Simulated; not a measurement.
# SnF2N2H4, r2SCAN: a self-consistent calculation at fixed positions

Program: an electronic-structure code (development build), plane waves with its own PAW datasets. The cell is strained, with displaced atoms. It was generated, and needn't be a real material.

## Input

Lengths are in Å, energies in eV and positions fractional. Keys for the starting density, mixing and convergence are left out.

```yaml
crystal:
  lattice:
    - [0.065011, 3.270417, -0.055064]
    - [4.886479, -1.528217, 0.122862]
    - [1.169468, 0.109566, -4.857623]
  atoms:
    - { symbol: Sn, position: [0.996161, 0.01719, 0.988303] }
    - { symbol: F, position: [0.882032, 0.763526, 0.759922] }
    - { symbol: F, position: [0.115852, 0.24929, 0.253319] }
    - { symbol: "N", position: [0.597462, 0.229537, 0.747258] }
    - { symbol: "N", position: [0.388304, 0.79935, 0.216641] }
    - { symbol: H, position: [0.597959, 0.224189, 0.566261] }
    - { symbol: H, position: [0.405182, 0.780749, 0.445599] }
    - { symbol: H, position: [0.708259, 0.417084, 0.780473] }
    - { symbol: H, position: [0.281365, 0.589049, 0.242582] }
kpoints:
  mp_grid: { grid: [6, 4, 4], shift: [0.5, 0.0, 0.0] }
magnetization:
  spin_polarized: false
scf:
  occupations: { method: fermi_dirac, width: 0.0576 }
  lower_state_search: "off"
hamiltonian:
  pseudopotentials: { kind: paw }
  xc: r2scan
basis:
  ecutwfc: 500
```

## Result

- Free energy: -8494.0712 eV per cell, -943.7857 eV per atom (its zero depends on the PAW datasets)
- Energy extrapolated to zero smearing: -8494.0712 eV per cell
- Valence electrons: 42
- k-points at the start of the run: 48
- Spin: not polarised

Electrons near each atom are the smooth valence density's integral over a sphere (radii in Å: Sn 1.40, F 0.96, N 1.02, H 0.66). The spheres may overlap, only waves up to 11 Å⁻¹ are summed, and the values aren't ionic charges.

| Atom | Electrons |
|---|---|
| Sn 1 | 12.94 |
| F 2 | 6.83 |
| F 3 | 6.80 |
| N 4 | 5.55 |
| N 5 | 5.31 |
| H 6 | 1.18 |
| H 7 | 0.76 |
| H 8 | 1.05 |
| H 9 | 0.97 |

Long-wave Fourier components of the smooth valence density, as its integral over the cell times exp(-iG·r), in electrons:

| h k l | d, Å | Re | Im |
|---|---|---|---|
| 0 0 1 | 4.877 | 10.7 | 0.91 |
| 0 1 0 | 4.803 | 12.2 | -1.33 |
| 0 1 1 | 3.860 | 6.46 | 0.80 |
| 1 0 0 | 3.124 | 9.75 | 0.03 |
| 0 1 -1 | 3.106 | 11.2 | -0.12 |
| 1 -1 0 | 3.062 | 9.41 | 0.65 |
| 1 0 1 | 2.763 | -4.35 | 0.23 |
| 1 -1 -1 | 2.636 | -4.92 | -0.34 |
| 1 -1 1 | 2.553 | 19.1 | 2.27 |
| 1 0 -1 | 2.516 | 18.6 | -0.09 |
| 0 0 2 | 2.439 | -8.81 | 0.60 |
| 0 2 0 | 2.401 | -8.53 | 0.26 |
| 0 1 2 | 2.391 | 5.98 | 0.34 |
| 0 2 1 | 2.364 | 7.49 | -0.99 |

This state isn't known to be the ground state.
